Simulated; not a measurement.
# Ru3LuB2, PBE: a self-consistent calculation at fixed positions

Program: an electronic-structure code (development build), plane waves with its own PAW datasets. The cell is a slab in vacuum. It was generated, and needn't be a real material.

## Input

Lengths are in Å, energies in eV and positions fractional. Keys for the starting density, mixing and convergence are left out.

```yaml
crystal:
  lattice:
    - [5.538635, 0.0, 0.0]
    - [2.966919, 4.675679, 0.0]
    - [0.0, 0.0, 18.78889021]
  atoms:
    - { symbol: Ru, position: [0.5268, 0.471361, 0.53896038] }
    - { symbol: Ru, position: [0.47581, 0.994733, 0.547605] }
    - { symbol: Ru, position: [0.015116, 0.50858, 0.53815351] }
    - { symbol: Lu, position: [0.064178, 0.971912, 0.45508062] }
    - { symbol: B, position: [0.306867, 0.309338, 0.45699289] }
    - { symbol: B, position: [0.612824, 0.700438, 0.452395] }
kpoints:
  mp_grid: { grid: [4, 4, 1], shift: [0.5, 0.5, 0.0] }
magnetization:
  spin_polarized: false
scf:
  occupations: { method: fermi_dirac }
  lower_state_search: "off"
hamiltonian:
  pseudopotentials: { kind: paw }
  xc: pbe
efield:
  axis: 3
  dipole_correction: true
basis:
  ecutwfc: 420
```

## Result

- Free energy: -32672.7892 eV per cell, -5445.4649 eV per atom (its zero depends on the PAW datasets)
- Energy extrapolated to zero smearing: -32672.6218 eV per cell
- Valence electrons: 79
- k-points at the start of the run: 8
- Spin: not polarised

Electrons near each atom are the smooth valence density's integral over a sphere (radii in Å: Ru 1.40, Lu 1.40, B 1.15). The spheres may overlap, only waves up to 11 Å⁻¹ are summed, and the values aren't ionic charges.

| Atom | Electrons |
|---|---|
| Ru 1 | 14.96 |
| Ru 2 | 15.05 |
| Ru 3 | 15.08 |
| Lu 4 | 22.72 |
| B 5 | 2.57 |
| B 6 | 2.44 |

Long-wave Fourier components of the smooth valence density, as its integral over the cell times exp(-iG·r), in electrons:

| h k l | d, Å | Re | Im |
|---|---|---|---|
| 0 0 1 | 18.789 | -75.0 | 3.73 |
| 0 0 2 | 9.394 | 64.0 | -6.92 |
| 0 0 3 | 6.263 | -48.1 | 9.16 |
| 1 1 0 | 4.853 | 5.26 | -5.69 |
| 1 1 1 | 4.699 | -6.48 | -3.03 |
| 1 1 -1 | 4.699 | -3.83 | 13.7 |
| 0 0 4 | 4.697 | 30.3 | -10.3 |
| 1 0 0 | 4.677 | 4.00 | -9.85 |
| 0 1 0 | 4.676 | 6.32 | 2.54 |
| 1 0 1 | 4.538 | -6.03 | 1.29 |
| 1 0 -1 | 4.538 | -1.99 | 17.4 |
| 0 1 1 | 4.537 | -4.45 | -9.74 |
| 0 1 -1 | 4.537 | -7.14 | 4.97 |
| 1 1 2 | 4.312 | 7.28 | 11.3 |

This state isn't known to be the ground state.
